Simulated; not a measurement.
# Ba4Fe2Mo2O12, PBE +U: a self-consistent calculation at fixed positions

Program: an electronic-structure code (development build), plane waves with its own PAW datasets. The cell matches entry 1533033 of the Crystallography Open Database, at 1.003 times its volume per atom.

## Input

Lengths are in Å, energies in eV and positions fractional. Keys for the starting density, mixing and convergence are left out.

```yaml
crystal:
  lattice:
    - [0.0, 8.07802854, 8.07802854]
    - [4.03901427, 0.0, 4.03901427]
    - [4.03901427, 4.03901427, 0.0]
  atoms:
    - { symbol: Ba, position: [0.125, 0.25, 0.25] }
    - { symbol: Ba, position: [0.625, 0.25, 0.25] }
    - { symbol: Ba, position: [0.375, 0.75, 0.75] }
    - { symbol: Ba, position: [0.875, 0.75, 0.75] }
    - { symbol: Fe, position: [0.25, 0.5, 0.5] }
    - { symbol: Fe, position: [0.75, 0.5, 0.5] }
    - { symbol: Mo, position: [0.0, 0.0, 0.0] }
    - { symbol: Mo, position: [0.5, 0.0, 0.0] }
    - { symbol: O, position: [0.3784, 0.2432, 0.2432] }
    - { symbol: O, position: [0.8784, 0.2432, 0.2432] }
    - { symbol: O, position: [0.1216, 0.7568, 0.2432] }
    - { symbol: O, position: [0.6216, 0.7568, 0.2432] }
    - { symbol: O, position: [0.1216, 0.7568, 0.7568] }
    - { symbol: O, position: [0.6216, 0.7568, 0.7568] }
    - { symbol: O, position: [0.3784, 0.2432, 0.7568] }
    - { symbol: O, position: [0.8784, 0.2432, 0.7568] }
    - { symbol: O, position: [0.1216, 0.2432, 0.7568] }
    - { symbol: O, position: [0.6216, 0.2432, 0.7568] }
    - { symbol: O, position: [0.3784, 0.7568, 0.2432] }
    - { symbol: O, position: [0.8784, 0.7568, 0.2432] }
kpoints:
  mp_grid: { grid: [2, 4, 4], shift: [0.0, 0.0, 0.0] }
magnetization:
  spin_polarized: true
scf:
  occupations: { method: fermi_dirac }
hamiltonian:
  pseudopotentials: { kind: paw }
  xc: pbe
  hubbard:
    projectors: all-electron-ortho-atomic
    sites: [{ species: Fe, l: d, u_eff: 1.31 }]
basis:
  ecutwfc: 420
```

## Result

- Free energy: -49495.2553 eV per cell, -2474.7628 eV per atom (its zero depends on the PAW datasets)
- Energy extrapolated to zero smearing: -49495.1940 eV per cell
- Valence electrons: 172
- k-points at the start of the run: 20 (the crystal's symmetry wasn't imposed)
- Spin: collinear
- Total spin moment of the cell: about 8.0 μB

Electrons near each atom are the smooth valence density's integral over a sphere (radii in Å: Ba 1.40, Fe 1.40, Mo 1.40, O 0.95). The spheres may overlap, only waves up to 11 Å⁻¹ are summed, and the values aren't ionic charges. The spin moments are the program's own, from other spheres that don't overlap.

| Atom | Electrons | Spin moment, μB |
|---|---|---|
| Ba 1 | 7.43 | 0.00 |
| Ba 2 | 7.43 | 0.00 |
| Ba 3 | 7.43 | 0.00 |
| Ba 4 | 7.43 | 0.00 |
| Fe 5 | 15.59 | 3.62 |
| Fe 6 | 15.59 | 3.62 |
| Mo 7 | 13.45 | -0.20 |
| Mo 8 | 13.45 | -0.20 |
| O 9 | 5.70 | 0.08 |
| O 10 | 5.70 | 0.08 |
| O 11 | 5.70 | 0.08 |
| O 12 | 5.70 | 0.08 |
| O 13 | 5.70 | 0.08 |
| O 14 | 5.70 | 0.08 |
| O 15 | 5.70 | 0.08 |
| O 16 | 5.70 | 0.08 |
| O 17 | 5.70 | 0.08 |
| O 18 | 5.70 | 0.08 |
| O 19 | 5.70 | 0.08 |
| O 20 | 5.70 | 0.08 |

Long-wave Fourier components of the smooth valence density, as its integral over the cell times exp(-iG·r), in electrons:

| h k l | d, Å | Re | Im |
|---|---|---|---|
| 0 0 1 | 4.664 | -3.36 | 0.00 |
| 0 1 0 | 4.664 | -3.36 | 0.00 |
| 2 0 0 | 4.664 | -3.36 | 0.00 |
| 2 1 1 | 4.664 | -3.36 | 0.00 |
| 0 1 1 | 4.039 | 44.4 | 0.00 |
| 2 0 1 | 4.039 | 44.4 | 0.00 |
| 2 1 0 | 4.039 | 44.4 | 0.00 |
| 0 1 -1 | 2.856 | 31.3 | 0.00 |
| 2 0 -1 | 2.856 | 31.3 | 0.00 |
| 2 1 2 | 2.856 | 31.3 | 0.00 |
| 2 2 1 | 2.856 | 31.3 | 0.00 |
| 2 -1 0 | 2.856 | 31.3 | 0.00 |
| 4 1 1 | 2.856 | 31.3 | 0.00 |
| 2 2 2 | 2.436 | -8.64 | 0.00 |

This state isn't known to be the ground state.
